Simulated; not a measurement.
# Sb2Br6, a composed functional: a self-consistent calculation at fixed positions

Program: an electronic-structure code (development build), plane waves with its own PAW datasets. The cell is a known structure type with other elements put in, at an estimated volume. It was generated, and needn't be a real material.

## Input

Lengths are in Å, energies in eV and positions fractional. Keys for the starting density, mixing and convergence are left out.

```yaml
crystal:
  lattice:
    - [3.466183, 6.003606, 0.0]
    - [-3.466183, 6.003606, 0.0]
    - [0.0, -4.002404, 6.456619]
  atoms:
    - { symbol: Sb, position: [0.182, 0.182, 0.546] }
    - { symbol: Sb, position: [0.818, 0.818, 0.454] }
    - { symbol: Br, position: [0.422, 0.0785, 0.2415] }
    - { symbol: Br, position: [0.741, 0.422, 0.2415] }
    - { symbol: Br, position: [0.0785, 0.741, 0.2415] }
    - { symbol: Br, position: [0.578, 0.9215, 0.7585] }
    - { symbol: Br, position: [0.259, 0.578, 0.7585] }
    - { symbol: Br, position: [0.9215, 0.259, 0.7585] }
kpoints:
  mp_grid: { grid: [2, 2, 2], shift: [0, 0, 0] }
magnetization:
  spin_polarized: false
scf:
  occupations: { method: fermi_dirac, width: 0.0686 }
hamiltonian:
  pseudopotentials: { kind: paw }
  xc: { exchange: pbesol, correlation: pbesol, exx: { coeff: 0.083 } }
basis:
  ecutwfc: 420
```

## Result

The hybrid ran on the mesh above. Its free energy and density were then corrected to a 3×3×3 mesh, by adding the change that a PBEsol run showed between the two meshes.

- Free energy: -29286.1808 eV per cell, -3660.7726 eV per atom (its zero depends on the PAW datasets)
- Valence electrons: 72
- k-points at the start of the run: 4
- Spin: not polarised

Electrons near each atom are the smooth valence density's integral over a sphere (radii in Å: Sb 1.40, Br 1.40). The spheres may overlap, only waves up to 11 Å⁻¹ are summed, and the values aren't ionic charges.

| Atom | Electrons |
|---|---|
| Sb 1 | 12.83 |
| Sb 2 | 12.83 |
| Br 3 | 6.03 |
| Br 4 | 6.03 |
| Br 5 | 6.03 |
| Br 6 | 6.03 |
| Br 7 | 6.03 |
| Br 8 | 6.03 |

Long-wave Fourier components of the smooth valence density, as the integral over the cell of the density times exp(-iG·r), in electrons:

| h k l | d, Å | Re | Im |
|---|---|---|---|
| 0 0 1 | 6.457 | -22.8 | 0.00 |
| 0 1 0 | 5.734 | 9.60 | 0.00 |
| 1 0 0 | 5.734 | 9.60 | 0.00 |
| 1 1 -1 | 5.734 | 9.60 | 0.00 |
| 0 1 -1 | 5.103 | -16.1 | 0.00 |
| 1 0 -1 | 5.103 | -16.1 | 0.00 |
| 1 1 0 | 5.103 | -16.1 | 0.00 |
| 0 1 1 | 3.769 | -2.36 | 0.00 |
| 1 0 1 | 3.769 | -2.36 | 0.00 |
| 1 1 -2 | 3.769 | -2.36 | 0.00 |
| 1 -1 0 | 3.466 | 8.76 | 0.00 |
| 1 2 -1 | 3.466 | 8.76 | 0.00 |
| 2 1 -1 | 3.466 | 8.76 | 0.00 |
| 0 1 -2 | 3.255 | 15.9 | 0.00 |

This state isn't known to be the ground state.
